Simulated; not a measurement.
# SnRb2I6, PBE: a self-consistent calculation at fixed positions

Program: an electronic-structure code (development build), plane waves with its own PAW datasets. The cell is strained, with displaced atoms. It was generated, and needn't be a real material.

## Input

Lengths are in Å, energies in eV and positions fractional. Keys for the starting density, mixing and convergence are left out.

```yaml
crystal:
  lattice:
    - [-0.342849, 5.699898, 5.87287]
    - [5.609842, -0.253356, 5.783377]
    - [5.363458, 5.364021, -0.006972]
  atoms:
    - { symbol: Sn, position: [0.021005, 0.966918, 0.019073] }
    - { symbol: Rb, position: [0.296956, 0.281006, 0.191104] }
    - { symbol: Rb, position: [0.761013, 0.737732, 0.779926] }
    - { symbol: I, position: [0.765853, 0.246267, 0.226934] }
    - { symbol: I, position: [0.214877, 0.773983, 0.227748] }
    - { symbol: I, position: [0.245648, 0.790441, 0.749577] }
    - { symbol: I, position: [0.738686, 0.260909, 0.787475] }
    - { symbol: I, position: [0.274289, 0.229358, 0.730469] }
    - { symbol: I, position: [0.758329, 0.709027, 0.25523] }
kpoints:
  mp_grid: { grid: [3, 3, 3], shift: [0.0, 0.5, 0.0] }
magnetization:
  spin_polarized: false
scf:
  occupations: { method: fermi_dirac }
  lower_state_search: "off"
hamiltonian:
  pseudopotentials: { kind: paw }
  xc: pbe
basis:
  ecutwfc: 420
```

## Result

- Free energy: -57640.8081 eV per cell, -6404.5342 eV per atom (its zero depends on the PAW datasets)
- Energy extrapolated to zero smearing: -57640.7923 eV per cell
- Valence electrons: 134
- k-points at the start of the run: 14
- Spin: not polarised

Electrons near each atom are the smooth valence density's integral over a sphere (radii in Å: Sn 1.40, Rb 1.40, I 1.40). The spheres may overlap, only waves up to 11 Å⁻¹ are summed, and the values aren't ionic charges.

| Atom | Electrons |
|---|---|
| Sn 1 | 12.58 |
| Rb 2 | 7.44 |
| Rb 3 | 7.44 |
| I 4 | 15.13 |
| I 5 | 15.39 |
| I 6 | 15.22 |
| I 7 | 15.12 |
| I 8 | 15.12 |
| I 9 | 15.10 |

Long-wave Fourier components of the smooth valence density, as the integral over the cell of the density times exp(-iG·r), in electrons:

| h k l | d, Å | Re | Im |
|---|---|---|---|
| 1 0 0 | 6.896 | 13.1 | -0.75 |
| 0 1 0 | 6.756 | 13.4 | 1.41 |
| 0 0 1 | 6.364 | 21.2 | -1.16 |
| 1 1 1 | 6.353 | 21.3 | -0.95 |
| 1 1 0 | 5.831 | 27.4 | -1.82 |
| 1 0 1 | 5.635 | 27.7 | -4.96 |
| 0 1 1 | 5.635 | 26.0 | 4.11 |
| 1 -1 0 | 4.209 | -4.20 | -20.7 |
| 1 0 -1 | 4.084 | -5.13 | 8.29 |
| 2 1 1 | 4.079 | -3.72 | -12.3 |
| 0 1 -1 | 4.026 | -4.97 | -5.11 |
| 1 2 1 | 4.020 | -2.17 | -7.12 |
| 1 1 2 | 3.793 | -2.38 | 3.57 |
| 2 1 0 | 3.558 | 18.5 | -1.56 |

This state isn't known to be the ground state.
